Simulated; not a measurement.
# Er2Ge2Al2, PBE: a self-consistent calculation at fixed positions

Program: an electronic-structure code (development build), plane waves with its own PAW datasets. The cell is a known structure type with other elements put in, then strained and with its atoms displaced. It was generated, and needn't be a real material.

## Input

Lengths are in Å, energies in eV and positions fractional. Keys for the starting density, mixing and convergence are left out.

```yaml
crystal:
  lattice:
    - [-0.01249, 4.153352, 0.027633]
    - [4.187455, -0.01249, 0.05221]
    - [1.998209, 2.023183, -6.954445]
  atoms:
    - { symbol: Er, position: [0.960542, 0.997967, 0.012952] }
    - { symbol: Er, position: [0.799676, 0.264439, 0.481339] }
    - { symbol: Ge, position: [0.420297, 0.396712, 0.192052] }
    - { symbol: Ge, position: [0.184677, 0.641218, 0.662242] }
    - { symbol: Al, position: [0.535809, 0.578357, 0.845408] }
    - { symbol: Al, position: [0.341461, 0.834724, 0.35074] }
kpoints:
  mp_grid: { grid: [5, 5, 3], shift: [0.0, 0.5, 0.0] }
magnetization:
  spin_polarized: false
scf:
  occupations: { method: gaussian, width: 0.0373 }
  lower_state_search: "off"
hamiltonian:
  pseudopotentials: { kind: paw }
  xc: pbe
basis:
  ecutwfc: 420
```

## Result

- Free energy: -33838.7080 eV per cell, -5639.7847 eV per atom (its zero depends on the PAW datasets)
- Energy extrapolated to zero smearing: -33838.6783 eV per cell
- Valence electrons: 78
- k-points at the start of the run: 38
- Spin: not polarised

Electrons near each atom are the smooth valence density's integral over a sphere (radii in Å: Er 1.40, Ge 1.40, Al 1.40). The spheres may overlap, only waves up to 11 Å⁻¹ are summed, and the values aren't ionic charges.

| Atom | Electrons |
|---|---|
| Er 1 | 20.01 |
| Er 2 | 20.06 |
| Ge 3 | 13.36 |
| Ge 4 | 13.37 |
| Al 5 | 2.36 |
| Al 6 | 2.62 |

Long-wave Fourier components of the smooth valence density, as its integral over the cell times exp(-iG·r), in electrons:

| h k l | d, Å | Re | Im |
|---|---|---|---|
| 0 0 1 | 6.992 | -2.19 | -5.01 |
| 0 1 0 | 4.039 | -0.96 | -13.2 |
| 1 0 0 | 3.996 | 14.5 | 3.98 |
| 0 1 1 | 3.983 | 2.75 | 9.51 |
| 1 0 1 | 3.967 | 10.0 | 2.86 |
| 0 0 2 | 3.496 | 17.9 | -13.6 |
| 0 1 -1 | 3.155 | 30.1 | 8.31 |
| 1 0 -1 | 3.122 | -0.33 | -16.5 |
| 1 0 2 | 3.080 | 9.96 | 25.1 |
| 0 1 2 | 3.076 | 27.6 | -5.39 |
| 1 -1 0 | 2.958 | 0.16 | 7.88 |
| 1 1 1 | 2.939 | 0.34 | 5.58 |
| 1 1 0 | 2.736 | 34.1 | 14.2 |
| 1 -1 1 | 2.732 | 31.8 | -16.6 |

This state isn't known to be the ground state.
